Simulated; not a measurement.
# Lu6P8, r2SCAN: a self-consistent calculation at fixed positions

Program: an electronic-structure code (development build), plane waves with its own PAW datasets. The cell is a known structure type with other elements put in, then strained and with its atoms displaced. It was generated, and needn't be a real material.

## Input

Lengths are in Å, energies in eV and positions fractional. Keys for the starting density, mixing and convergence are left out.

```yaml
crystal:
  lattice:
    - [-4.259684, 3.928748, 4.118929]
    - [4.197428, -4.036907, 4.164833]
    - [4.44723, 4.224453, -4.227088]
  atoms:
    - { symbol: Lu, position: [0.253537, 0.64064, 0.368763] }
    - { symbol: Lu, position: [0.364831, 0.236304, 0.614516] }
    - { symbol: Lu, position: [0.744658, 0.873848, 0.122204] }
    - { symbol: Lu, position: [0.089821, 0.72323, 0.868872] }
    - { symbol: Lu, position: [0.620525, 0.368033, 0.253767] }
    - { symbol: Lu, position: [0.870657, 0.118633, 0.759882] }
    - { symbol: P, position: [0.193483, 0.169746, 0.179069] }
    - { symbol: P, position: [0.814457, 0.48429, 0.9671] }
    - { symbol: P, position: [0.480835, 0.007034, 0.320499] }
    - { symbol: P, position: [0.981505, 0.843115, 0.488082] }
    - { symbol: P, position: [0.359621, 0.51303, 0.990819] }
    - { symbol: P, position: [0.668636, 0.638801, 0.681756] }
    - { symbol: P, position: [0.996422, 0.346345, 0.511069] }
    - { symbol: P, position: [0.543833, 0.030709, 0.837281] }
kpoints:
  mp_grid: { grid: [3, 3, 3], shift: [0.5, 0.5, 0.5] }
magnetization:
  spin_polarized: false
scf:
  occupations: { method: fermi_dirac }
  lower_state_search: "off"
hamiltonian:
  pseudopotentials: { kind: paw }
  xc: r2scan
basis:
  ecutwfc: 500
```

## Result

- Free energy: -94550.4306 eV per cell, -6753.6022 eV per atom (its zero depends on the PAW datasets)
- Energy extrapolated to zero smearing: -94550.2925 eV per cell
- Valence electrons: 190
- k-points at the start of the run: 14
- Spin: not polarised

Electrons near each atom are the smooth valence density's integral over a sphere (radii in Å: Lu 1.40, P 1.39). The spheres may overlap, only waves up to 11 Å⁻¹ are summed, and the values aren't ionic charges.

| Atom | Electrons |
|---|---|
| Lu 1 | 22.72 |
| Lu 2 | 22.94 |
| Lu 3 | 22.85 |
| Lu 4 | 22.94 |
| Lu 5 | 22.89 |
| Lu 6 | 22.87 |
| P 7 | 4.52 |
| P 8 | 4.57 |
| P 9 | 4.51 |
| P 10 | 4.50 |
| P 11 | 4.51 |
| P 12 | 4.59 |
| P 13 | 4.48 |
| P 14 | 4.55 |

Long-wave Fourier components of the smooth valence density, as its integral over the cell times exp(-iG·r), in electrons:

| h k l | d, Å | Re | Im |
|---|---|---|---|
| 0 0 1 | 6.062 | 0.46 | 0.08 |
| 1 0 -1 | 6.019 | 7.44 | -0.01 |
| 0 1 0 | 5.937 | 0.26 | -0.10 |
| 0 1 -1 | 5.883 | -3.24 | 3.88 |
| 1 -1 0 | 5.799 | -0.52 | -3.67 |
| 1 0 0 | 5.733 | 0.70 | 4.23 |
| 1 -1 -1 | 4.319 | 1.01 | 3.36 |
| 1 1 -1 | 4.141 | 0.76 | 10.7 |
| 1 -1 1 | 4.073 | 0.20 | 5.39 |
| 1 0 -2 | 3.553 | -24.7 | -50.8 |
| 0 1 1 | 3.486 | 26.3 | 44.9 |
| 1 1 -2 | 3.466 | -27.2 | -52.5 |
| 0 1 -2 | 3.454 | 29.6 | 46.9 |
| 2 -1 -1 | 3.414 | -35.9 | 42.0 |

This state isn't known to be the ground state.
